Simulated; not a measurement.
# In2ZnTe4, a composed functional: a self-consistent calculation at fixed positions

Program: an electronic-structure code (development build), plane waves with its own PAW datasets. The cell matches entry 1537378 of the Crystallography Open Database, at 1.047 times its volume per atom.

## Input

Lengths are in Å, energies in eV and positions fractional. Keys for the starting density, mixing and convergence are left out.

```yaml
crystal:
  lattice:
    - [0.0, 6.217071, 0.0]
    - [6.217071, 0.0, 0.0]
    - [3.108535, 3.108535, -6.21504]
  atoms:
    - { symbol: In, position: [0.5, 0.5, 0.0] }
    - { symbol: In, position: [0.75, 0.25, 0.5] }
    - { symbol: Zn, position: [0.0, 0.0, 0.0] }
    - { symbol: Te, position: [0.375, 0.375, 0.75] }
    - { symbol: Te, position: [0.625, 0.125, 0.25] }
    - { symbol: Te, position: [0.875, 0.875, 0.75] }
    - { symbol: Te, position: [0.125, 0.625, 0.25] }
kpoints:
  mp_grid: { grid: [3, 3, 3], shift: [0.0, 0.0, 0.5] }
magnetization:
  spin_polarized: false
scf:
  occupations: { method: methfessel_paxton, width: 0.2992 }
  lower_state_search: "off"
hamiltonian:
  pseudopotentials: { kind: paw }
  xc: { exchange: rpbe, correlation: lda }
basis:
  ecutwfc: 420
```

## Result

- Free energy: -42877.3125 eV per cell, -6125.3304 eV per atom (its zero depends on the PAW datasets)
- Energy extrapolated to zero smearing: -42877.3125 eV per cell
- Valence electrons: 102
- k-points at the start of the run: 6
- Spin: not polarised

Electrons near each atom are the smooth valence density's integral over a sphere (radii in Å: In 1.40, Zn 1.40, Te 1.40). The spheres may overlap, only waves up to 11 Å⁻¹ are summed, and the values aren't ionic charges.

| Atom | Electrons |
|---|---|
| In 1 | 11.63 |
| In 2 | 11.63 |
| Zn 3 | 11.18 |
| Te 4 | 14.25 |
| Te 5 | 14.25 |
| Te 6 | 14.25 |
| Te 7 | 14.25 |

Long-wave Fourier components of the smooth valence density, as its integral over the cell times exp(-iG·r), in electrons:

| h k l | d, Å | Re | Im |
|---|---|---|---|
| 0 0 1 | 6.215 | 10.8 | 0.00 |
| 0 1 0 | 5.560 | -0.15 | -10.6 |
| 0 1 1 | 5.560 | -0.15 | 10.6 |
| 1 0 0 | 5.560 | -0.15 | 10.6 |
| 1 0 1 | 5.560 | -0.15 | -10.6 |
| 1 -1 0 | 4.396 | 9.73 | 0.00 |
| 1 1 1 | 4.396 | 9.73 | 0.00 |
| 1 1 2 | 3.589 | 26.6 | -43.5 |
| 1 -1 1 | 3.589 | 26.6 | 43.5 |
| 1 -1 -1 | 3.589 | 26.6 | -43.5 |
| 1 1 0 | 3.589 | 26.6 | 43.5 |
| 0 1 -1 | 3.448 | 0.64 | 8.27 |
| 1 0 -1 | 3.448 | 0.64 | -8.27 |
| 0 1 2 | 3.448 | 0.64 | -8.27 |

This state isn't known to be the ground state.
